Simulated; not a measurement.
# Mg4Ti4O12, PBE +U: a self-consistent calculation at fixed positions

Program: an electronic-structure code (development build), plane waves with its own PAW datasets. The cell matches entry 9010587 of the Crystallography Open Database, at 1.009 times its volume per atom.

## Input

Lengths are in Å, energies in eV and positions fractional. Keys for the starting density, mixing and convergence are left out.

```yaml
crystal:
  lattice:
    - [2.53588646, 1.46409117, 4.64828435]
    - [-2.53588646, 1.46409117, 4.64828435]
    - [0.0, -5.85638473, 9.2965687]
  atoms:
    - { symbol: Mg, position: [0.35986, 0.35986, 0.17993] }
    - { symbol: Mg, position: [0.35986, 0.35986, 0.67993] }
    - { symbol: Mg, position: [0.64014, 0.64014, 0.32007] }
    - { symbol: Mg, position: [0.64014, 0.64014, 0.82007] }
    - { symbol: Ti, position: [0.1459, 0.1459, 0.07295] }
    - { symbol: Ti, position: [0.1459, 0.1459, 0.57295] }
    - { symbol: Ti, position: [0.8541, 0.8541, 0.42705] }
    - { symbol: Ti, position: [0.8541, 0.8541, 0.92705] }
    - { symbol: O, position: [0.5649, 0.94801, 0.11217] }
    - { symbol: O, position: [0.5649, 0.94801, 0.61217] }
    - { symbol: O, position: [0.22434, 0.5649, 0.474005] }
    - { symbol: O, position: [0.22434, 0.5649, 0.974005] }
    - { symbol: O, position: [0.94801, 0.22434, 0.28245] }
    - { symbol: O, position: [0.94801, 0.22434, 0.78245] }
    - { symbol: O, position: [0.4351, 0.05199, 0.38783] }
    - { symbol: O, position: [0.4351, 0.05199, 0.88783] }
    - { symbol: O, position: [0.77566, 0.4351, 0.025995] }
    - { symbol: O, position: [0.77566, 0.4351, 0.525995] }
    - { symbol: O, position: [0.05199, 0.77566, 0.21755] }
    - { symbol: O, position: [0.05199, 0.77566, 0.71755] }
kpoints:
  mp_grid: { grid: [4, 4, 2], shift: [0.5, 0.5, 0.5] }
magnetization:
  spin_polarized: false
scf:
  occupations: { method: fermi_dirac }
hamiltonian:
  pseudopotentials: { kind: paw }
  xc: pbe
  hubbard:
    projectors: all-electron-ortho-atomic
    sites:
      - { species: Ti, l: d, u_eff: 2.63 }
      - { species: O, l: p, u_eff: 2.3 }
basis:
  ecutwfc: 420
```

## Result

- Free energy: -24513.3525 eV per cell, -1225.6676 eV per atom (its zero depends on the PAW datasets)
- Energy extrapolated to zero smearing: -24513.3525 eV per cell
- Valence electrons: 160
- k-points at the start of the run: 16
- Spin: not polarised

Electrons near each atom are the smooth valence density's integral over a sphere (radii in Å: Mg 1.40, Ti 1.40, O 0.95). The spheres may overlap, only waves up to 11 Å⁻¹ are summed, and the values aren't ionic charges.

| Atom | Electrons |
|---|---|
| Mg 1 | 9.55 |
| Mg 2 | 9.55 |
| Mg 3 | 9.55 |
| Mg 4 | 9.55 |
| Ti 5 | 11.98 |
| Ti 6 | 11.98 |
| Ti 7 | 11.98 |
| Ti 8 | 11.98 |
| O 9 | 5.82 |
| O 10 | 5.82 |
| O 11 | 5.82 |
| O 12 | 5.82 |
| O 13 | 5.82 |
| O 14 | 5.82 |
| O 15 | 5.82 |
| O 16 | 5.82 |
| O 17 | 5.82 |
| O 18 | 5.82 |
| O 19 | 5.82 |
| O 20 | 5.82 |

Eigenvalues of the Hubbard occupation matrices (for one spin):

- Ti 5 3d: 0.16 0.16 0.16 0.29 0.29
- Ti 6 3d: 0.16 0.16 0.16 0.29 0.29
- Ti 7 3d: 0.16 0.16 0.16 0.29 0.29
- Ti 8 3d: 0.16 0.16 0.16 0.29 0.29
- O 9 2p: 0.84 0.85 0.89
- O 10 2p: 0.84 0.85 0.89
- O 11 2p: 0.84 0.85 0.89
- O 12 2p: 0.84 0.85 0.89
- O 13 2p: 0.84 0.85 0.89
- O 14 2p: 0.84 0.85 0.89
- O 15 2p: 0.84 0.85 0.89
- O 16 2p: 0.84 0.85 0.89
- O 17 2p: 0.84 0.85 0.89
- O 18 2p: 0.84 0.85 0.89
- O 19 2p: 0.84 0.85 0.89
- O 20 2p: 0.84 0.85 0.89

Long-wave Fourier components of the smooth valence density, as its integral over the cell times exp(-iG·r), in electrons:

| h k l | d, Å | Re | Im |
|---|---|---|---|
| 1 1 2 | 4.648 | -10.1 | 0.00 |
| 0 0 2 | 4.189 | 4.85 | 0.00 |
| 1 0 0 | 4.189 | 4.85 | 0.00 |
| 0 1 0 | 4.189 | 4.85 | 0.00 |
| 1 0 2 | 3.716 | -20.1 | 0.00 |
| 0 1 2 | 3.716 | -20.1 | 0.00 |
| 1 1 0 | 3.716 | -20.1 | 0.00 |
| 1 1 4 | 2.731 | -43.7 | 0.00 |
| 2 1 2 | 2.731 | -43.7 | 0.00 |
| 1 2 2 | 2.731 | -43.7 | 0.00 |
| 1 -1 0 | 2.536 | 27.6 | 0.00 |
| 0 1 -2 | 2.536 | 27.6 | 0.00 |
| 1 0 -2 | 2.536 | 27.6 | 0.00 |
| 2 1 4 | 2.354 | 2.63 | 0.00 |

This state isn't known to be the ground state.
